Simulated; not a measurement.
# RbHgBr3, PBE: a self-consistent calculation at fixed positions

Program: an electronic-structure code (development build), plane waves with its own PAW datasets. The cell is a known structure type with other elements put in, then strained and with its atoms displaced. It was generated, and needn't be a real material.

## Input

Lengths are in Å, energies in eV and positions fractional. Keys for the starting density, mixing and convergence are left out.

```yaml
crystal:
  lattice:
    - [5.795011, 0.134958, -0.084136]
    - [0.134958, 5.870391, 0.014647]
    - [-0.084136, 0.014647, 5.803232]
  atoms:
    - { symbol: Rb, position: [0.995057, 0.004329, 0.999246] }
    - { symbol: Hg, position: [0.49862, 0.494257, 0.499158] }
    - { symbol: Br, position: [0.996163, 0.503674, 0.501271] }
    - { symbol: Br, position: [0.511926, 0.987551, 0.5188] }
    - { symbol: Br, position: [0.50386, 0.491466, 0.99647] }
kpoints:
  mp_grid: { grid: [3, 3, 3], shift: [0.5, 0.0, 0.0] }
magnetization:
  spin_polarized: false
scf:
  occupations: { method: fermi_dirac, width: 0.0195 }
  lower_state_search: "off"
hamiltonian:
  pseudopotentials: { kind: paw }
  xc: pbe
basis:
  ecutwfc: 420
```

## Result

- Free energy: -25434.9732 eV per cell, -5086.9946 eV per atom (its zero depends on the PAW datasets)
- Energy extrapolated to zero smearing: -25434.9730 eV per cell
- Valence electrons: 50
- k-points at the start of the run: 14
- Spin: not polarised

Electrons near each atom are the smooth valence density's integral over a sphere (radii in Å: Rb 1.40, Hg 1.40, Br 1.40). The spheres may overlap, only waves up to 11 Å⁻¹ are summed, and the values aren't ionic charges.

| Atom | Electrons |
|---|---|
| Rb 1 | 7.41 |
| Hg 2 | 18.33 |
| Br 3 | 6.00 |
| Br 4 | 6.00 |
| Br 5 | 6.00 |

Long-wave Fourier components of the smooth valence density, as its integral over the cell times exp(-iG·r), in electrons:

| h k l | d, Å | Re | Im |
|---|---|---|---|
| 0 1 0 | 5.866 | -16.0 | -0.55 |
| 0 0 1 | 5.801 | -15.9 | 0.78 |
| 1 0 0 | 5.788 | -15.9 | 0.76 |
| 1 1 0 | 4.219 | 16.5 | 0.83 |
| 1 0 -1 | 4.159 | 16.5 | 0.46 |
| 0 1 1 | 4.137 | 16.4 | 0.21 |
| 0 1 -1 | 4.112 | 16.4 | -0.79 |
| 1 0 1 | 4.039 | 16.2 | -0.47 |
| 1 -1 0 | 4.028 | 16.3 | 0.04 |
| 1 1 -1 | 3.440 | 1.81 | -0.05 |
| 1 1 1 | 3.385 | 1.62 | -0.88 |
| 1 -1 -1 | 3.347 | 1.47 | 0.42 |
| 1 -1 1 | 3.271 | 1.09 | -0.36 |
| 0 2 0 | 2.933 | 24.4 | 1.26 |

This state isn't known to be the ground state.
